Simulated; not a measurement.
# Tl3SbS3, r2SCAN: a self-consistent calculation at fixed positions

Program: an electronic-structure code (development build), plane waves with its own PAW datasets. The cell is a known structure type with other elements put in, at an estimated volume. It was generated, and needn't be a real material.

## Input

Lengths are in Å, energies in eV and positions fractional. Keys for the starting density, mixing and convergence are left out.

```yaml
crystal:
  lattice:
    - [6.094434, 0.0, 0.0]
    - [-1.666556, 5.862139, 0.0]
    - [-1.666556, -2.206383, 5.431076]
  atoms:
    - { symbol: Tl, position: [0.9957, 0.9957, 0.6088] }
    - { symbol: Tl, position: [0.6088, 0.9957, 0.9957] }
    - { symbol: Tl, position: [0.9957, 0.6088, 0.9957] }
    - { symbol: Sb, position: [0.4458, 0.4458, 0.4458] }
    - { symbol: S, position: [0.431, 0.431, 0.067] }
    - { symbol: S, position: [0.067, 0.431, 0.431] }
    - { symbol: S, position: [0.431, 0.067, 0.431] }
kpoints:
  mp_grid: { grid: [4, 4, 4], shift: [0.5, 0.5, 0.5] }
magnetization:
  spin_polarized: false
scf:
  occupations: { method: methfessel_paxton, width: 0.0835 }
  lower_state_search: "off"
hamiltonian:
  pseudopotentials: { kind: paw }
  xc: r2scan
basis:
  ecutwfc: 500
```

## Result

- Free energy: -43594.6740 eV per cell, -6227.8106 eV per atom (its zero depends on the PAW datasets)
- Energy extrapolated to zero smearing: -43594.6740 eV per cell
- Valence electrons: 72
- k-points at the start of the run: 10
- Spin: not polarised

Electrons near each atom are the smooth valence density's integral over a sphere (radii in Å: Tl 1.40, Sb 1.40, S 1.32). The spheres may overlap, only waves up to 11 Å⁻¹ are summed, and the values aren't ionic charges.

| Atom | Electrons |
|---|---|
| Tl 1 | 11.16 |
| Tl 2 | 11.16 |
| Tl 3 | 11.16 |
| Sb 4 | 13.48 |
| S 5 | 5.41 |
| S 6 | 5.41 |
| S 7 | 5.41 |

Long-wave Fourier components of the smooth valence density, as its integral over the cell times exp(-iG·r), in electrons:

| h k l | d, Å | Re | Im |
|---|---|---|---|
| 0 0 1 | 5.431 | -3.23 | -2.86 |
| 0 1 0 | 5.431 | -3.23 | -2.86 |
| 1 0 0 | 5.431 | -3.23 | -2.86 |
| 1 0 -1 | 4.863 | 5.34 | 0.00 |
| 0 1 -1 | 4.863 | 5.34 | 0.00 |
| 1 -1 0 | 4.863 | 5.34 | 0.00 |
| 1 -1 1 | 3.623 | -21.0 | 2.04 |
| 1 1 -1 | 3.623 | -21.0 | 2.04 |
| 1 -1 -1 | 3.623 | -21.0 | -2.04 |
| 0 1 1 | 3.273 | -1.33 | 17.7 |
| 1 0 1 | 3.273 | -1.33 | 17.7 |
| 1 1 0 | 3.273 | -1.33 | 17.7 |
| 0 1 -2 | 2.905 | -7.54 | 9.91 |
| 1 0 -2 | 2.905 | -7.54 | 9.91 |

This state isn't known to be the ground state.
